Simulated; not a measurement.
# Zr4Ti3As4, PBE: a self-consistent calculation at fixed positions

Program: an electronic-structure code (development build), plane waves with its own PAW datasets. The cell is a crystal's, with a point defect. It was generated, and needn't be a real material.

## Input

Lengths are in Å, energies in eV and positions fractional. Keys for the starting density, mixing and convergence are left out.

```yaml
crystal:
  lattice:
    - [0.068168, 7.329243, 0.238043]
    - [3.732288, 0.034084, -0.035557]
    - [1.918485, -2.047519, -7.471212]
  atoms:
    - { symbol: Zr, position: [0.826451, 0.33765, 0.326346] }
    - { symbol: Zr, position: [0.331266, 0.349462, 0.338485] }
    - { symbol: Zr, position: [0.692022, 0.72572, 0.627763] }
    - { symbol: Zr, position: [0.172881, 0.659865, 0.652576] }
    - { symbol: Ti, position: [0.275702, 0.005224, 0.001553] }
    - { symbol: Ti, position: [0.019439, 0.442064, 0.012913] }
    - { symbol: Ti, position: [0.515788, 0.457156, 0.007897] }
    - { symbol: As, position: [0.923848, 0.144457, 0.756207] }
    - { symbol: As, position: [0.431921, 0.149018, 0.743096] }
    - { symbol: As, position: [0.574222, 0.848976, 0.242938] }
    - { symbol: As, position: [0.104991, 0.864683, 0.248539] }
kpoints:
  mp_grid: { grid: [3, 5, 3], shift: [0.0, 0.5, 0.5] }
magnetization:
  spin_polarized: false
scf:
  occupations: { method: fermi_dirac }
  lower_state_search: "off"
hamiltonian:
  pseudopotentials: { kind: paw }
  xc: pbe
basis:
  ecutwfc: 420
```

## Result

- Free energy: -43665.7456 eV per cell, -3969.6132 eV per atom (its zero depends on the PAW datasets)
- Energy extrapolated to zero smearing: -43665.5983 eV per cell
- Valence electrons: 144
- k-points at the start of the run: 23
- Spin: not polarised

Electrons near each atom are the smooth valence density's integral over a sphere (radii in Å: Zr 1.40, Ti 1.40, As 1.40). The spheres may overlap, only waves up to 11 Å⁻¹ are summed, and the values aren't ionic charges.

| Atom | Electrons |
|---|---|
| Zr 1 | 10.17 |
| Zr 2 | 10.34 |
| Zr 3 | 10.15 |
| Zr 4 | 10.11 |
| Ti 5 | 11.49 |
| Ti 6 | 11.16 |
| Ti 7 | 11.18 |
| As 8 | 14.52 |
| As 9 | 14.46 |
| As 10 | 14.70 |
| As 11 | 14.70 |

Long-wave Fourier components of the smooth valence density, as its integral over the cell times exp(-iG·r), in electrons:

| h k l | d, Å | Re | Im |
|---|---|---|---|
| 0 0 1 | 7.381 | 9.71 | -3.65 |
| 1 0 0 | 6.998 | -2.65 | -11.9 |
| 1 0 -1 | 6.061 | 1.07 | -12.9 |
| 1 0 1 | 4.458 | -2.78 | -7.83 |
| 1 0 -2 | 3.760 | -1.97 | -7.10 |
| 0 0 2 | 3.691 | -30.1 | -5.40 |
| 0 1 1 | 3.635 | 14.5 | -3.91 |
| 2 0 -1 | 3.606 | 37.5 | -3.78 |
| 0 1 0 | 3.601 | 7.08 | -4.68 |
| 2 0 0 | 3.499 | 14.0 | -1.84 |
| 1 1 0 | 3.333 | -1.92 | -7.62 |
| 1 -1 -1 | 3.295 | -0.30 | -7.61 |
| 1 1 1 | 3.160 | -4.99 | -12.5 |
| 1 -1 0 | 3.084 | -1.84 | -4.49 |

This state isn't known to be the ground state.
